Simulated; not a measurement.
# Mo4S4Te4Ga, a composed functional: a self-consistent calculation at fixed positions

Program: an electronic-structure code (development build), plane waves with its own PAW datasets. The cell is a known structure type with other elements put in, then strained and with its atoms displaced. It was generated, and needn't be a real material.

## Input

Lengths are in Å, energies in eV and positions fractional. Keys for the starting density, mixing and convergence are left out.

```yaml
crystal:
  lattice:
    - [-0.112261, 5.424839, 5.192163]
    - [5.041108, -0.057726, 5.137628]
    - [5.040295, 5.369491, -0.056913]
  atoms:
    - { symbol: Mo, position: [0.387993, 0.40037, 0.411196] }
    - { symbol: Mo, position: [0.785771, 0.425311, 0.407691] }
    - { symbol: Mo, position: [0.389214, 0.418828, 0.756136] }
    - { symbol: Mo, position: [0.406922, 0.794656, 0.348875] }
    - { symbol: S, position: [0.617955, 0.613357, 0.638439] }
    - { symbol: S, position: [0.046374, 0.614842, 0.663843] }
    - { symbol: S, position: [0.644092, 0.635027, 0.066119] }
    - { symbol: S, position: [0.61787, 0.094532, 0.625432] }
    - { symbol: Te, position: [0.122676, 0.09933, 0.152052] }
    - { symbol: Te, position: [0.56917, 0.135849, 0.132946] }
    - { symbol: Te, position: [0.144912, 0.155571, 0.578136] }
    - { symbol: Te, position: [0.14419, 0.569319, 0.179968] }
    - { symbol: Ga, position: [0.001209, 0.999537, 0.99955] }
kpoints:
  mp_grid: { grid: [3, 3, 3], shift: [0.0, 0.5, 0.0] }
magnetization:
  spin_polarized: false
scf:
  occupations: { method: fermi_dirac, width: 0.0133 }
  lower_state_search: "off"
hamiltonian:
  pseudopotentials: { kind: paw }
  xc: { exchange: rpw86, correlation: pbe }
basis:
  ecutwfc: 420
```

## Result

- Free energy: -55593.1382 eV per cell, -4276.3952 eV per atom (its zero depends on the PAW datasets)
- Energy extrapolated to zero smearing: -55593.1359 eV per cell
- Valence electrons: 157
- k-points at the start of the run: 14
- Spin: not polarised

Electrons near each atom are the smooth valence density's integral over a sphere (radii in Å: Mo 1.40, S 1.32, Te 1.40, Ga 1.40). The spheres may overlap, only waves up to 11 Å⁻¹ are summed, and the values aren't ionic charges.

| Atom | Electrons |
|---|---|
| Mo 1 | 12.90 |
| Mo 2 | 12.79 |
| Mo 3 | 12.73 |
| Mo 4 | 12.73 |
| S 5 | 5.63 |
| S 6 | 5.22 |
| S 7 | 5.33 |
| S 8 | 5.31 |
| Te 9 | 14.38 |
| Te 10 | 14.25 |
| Te 11 | 14.30 |
| Te 12 | 14.31 |
| Ga 13 | 12.44 |

Long-wave Fourier components of the smooth valence density, as its integral over the cell times exp(-iG·r), in electrons:

| h k l | d, Å | Re | Im |
|---|---|---|---|
| 1 0 0 | 6.130 | -5.14 | -26.7 |
| 0 0 1 | 6.045 | -8.64 | -28.4 |
| 0 1 0 | 6.041 | -6.83 | -23.2 |
| 1 1 1 | 5.954 | -1.57 | 15.9 |
| 1 0 1 | 5.425 | 9.76 | 3.04 |
| 1 1 0 | 5.192 | 11.9 | -0.93 |
| 0 1 1 | 5.095 | 26.8 | 1.21 |
| 1 -1 0 | 3.755 | 17.9 | -0.39 |
| 0 1 -1 | 3.753 | 18.5 | 8.36 |
| 2 1 1 | 3.750 | 14.6 | -7.48 |
| 1 0 -1 | 3.677 | 17.6 | 2.93 |
| 1 1 2 | 3.675 | 15.1 | -3.13 |
| 1 2 1 | 3.598 | 15.3 | -8.62 |
| 2 0 1 | 3.265 | 7.06 | -17.7 |

This state isn't known to be the ground state.
